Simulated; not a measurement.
# Bi4Cl4O8, PBEsol: a self-consistent calculation at fixed positions

Program: an electronic-structure code (development build), plane waves with its own PAW datasets. The cell is a known structure type with other elements put in, then strained and with its atoms displaced. It was generated, and needn't be a real material.

## Input

Lengths are in Å, energies in eV and positions fractional. Keys for the starting density, mixing and convergence are left out.

```yaml
crystal:
  lattice:
    - [5.148675, -0.090385, -0.051021]
    - [-0.090385, 5.05035, -0.016818]
    - [-0.111262, -0.036676, 11.312931]
  atoms:
    - { symbol: Bi, position: [0.23599, 0.744403, 0.240217] }
    - { symbol: Bi, position: [0.750096, 0.243893, 0.754543] }
    - { symbol: Bi, position: [0.713507, 0.208647, 0.260004] }
    - { symbol: Bi, position: [0.240277, 0.725445, 0.756101] }
    - { symbol: Cl, position: [0.761288, 0.740705, 0.062071] }
    - { symbol: Cl, position: [0.731757, 0.756616, 0.565922] }
    - { symbol: Cl, position: [0.232863, 0.218495, 0.443558] }
    - { symbol: Cl, position: [0.283658, 0.285844, 0.948788] }
    - { symbol: O, position: [0.587931, 0.570876, 0.166385] }
    - { symbol: O, position: [0.90991, 0.547656, 0.679092] }
    - { symbol: O, position: [0.914254, 0.983571, 0.145938] }
    - { symbol: O, position: [0.584354, 0.935296, 0.650854] }
    - { symbol: O, position: [0.084836, 0.453406, 0.329365] }
    - { symbol: O, position: [0.440223, 0.458152, 0.852673] }
    - { symbol: O, position: [0.428388, 0.071366, 0.342804] }
    - { symbol: O, position: [0.078649, 0.072991, 0.82954] }
kpoints:
  mp_grid: { grid: [4, 4, 2], shift: [0.5, 0.5, 0.5] }
magnetization:
  spin_polarized: false
scf:
  occupations: { method: fermi_dirac }
  lower_state_search: "off"
hamiltonian:
  pseudopotentials: { kind: paw }
  xc: pbesol
basis:
  ecutwfc: 420
```

## Result

- Free energy: -57670.3348 eV per cell, -3604.3959 eV per atom (its zero depends on the PAW datasets)
- Energy extrapolated to zero smearing: -57670.2146 eV per cell
- Valence electrons: 136
- k-points at the start of the run: 16
- Spin: not polarised

Electrons near each atom are the smooth valence density's integral over a sphere (radii in Å: Bi 1.40, Cl 1.28, O 0.95). The spheres may overlap, only waves up to 11 Å⁻¹ are summed, and the values aren't ionic charges.

| Atom | Electrons |
|---|---|
| Bi 1 | 13.10 |
| Bi 2 | 13.25 |
| Bi 3 | 13.28 |
| Bi 4 | 13.06 |
| Cl 5 | 6.76 |
| Cl 6 | 6.99 |
| Cl 7 | 6.52 |
| Cl 8 | 6.73 |
| O 9 | 5.70 |
| O 10 | 5.82 |
| O 11 | 5.75 |
| O 12 | 5.90 |
| O 13 | 5.70 |
| O 14 | 5.86 |
| O 15 | 5.87 |
| O 16 | 5.68 |

Long-wave Fourier components of the smooth valence density, as its integral over the cell times exp(-iG·r), in electrons:

| h k l | d, Å | Re | Im |
|---|---|---|---|
| 0 0 1 | 11.311 | 1.90 | 0.11 |
| 0 0 2 | 5.655 | -50.2 | 0.67 |
| 1 0 0 | 5.146 | -2.10 | 1.31 |
| 0 1 0 | 5.048 | 0.65 | -0.72 |
| 1 0 -1 | 4.719 | 1.81 | -3.00 |
| 1 0 1 | 4.649 | -0.78 | 1.14 |
| 0 1 -1 | 4.622 | -2.96 | 5.16 |
| 0 1 1 | 4.598 | -4.13 | -3.17 |
| 1 0 -2 | 3.844 | -28.3 | 0.20 |
| 0 1 -2 | 3.779 | -24.3 | 1.39 |
| 0 0 3 | 3.770 | -1.08 | -1.12 |
| 1 0 2 | 3.769 | 24.3 | -2.22 |
| 0 1 2 | 3.753 | 26.2 | -2.15 |
| 1 -1 0 | 3.669 | -14.0 | 2.70 |

This state isn't known to be the ground state.
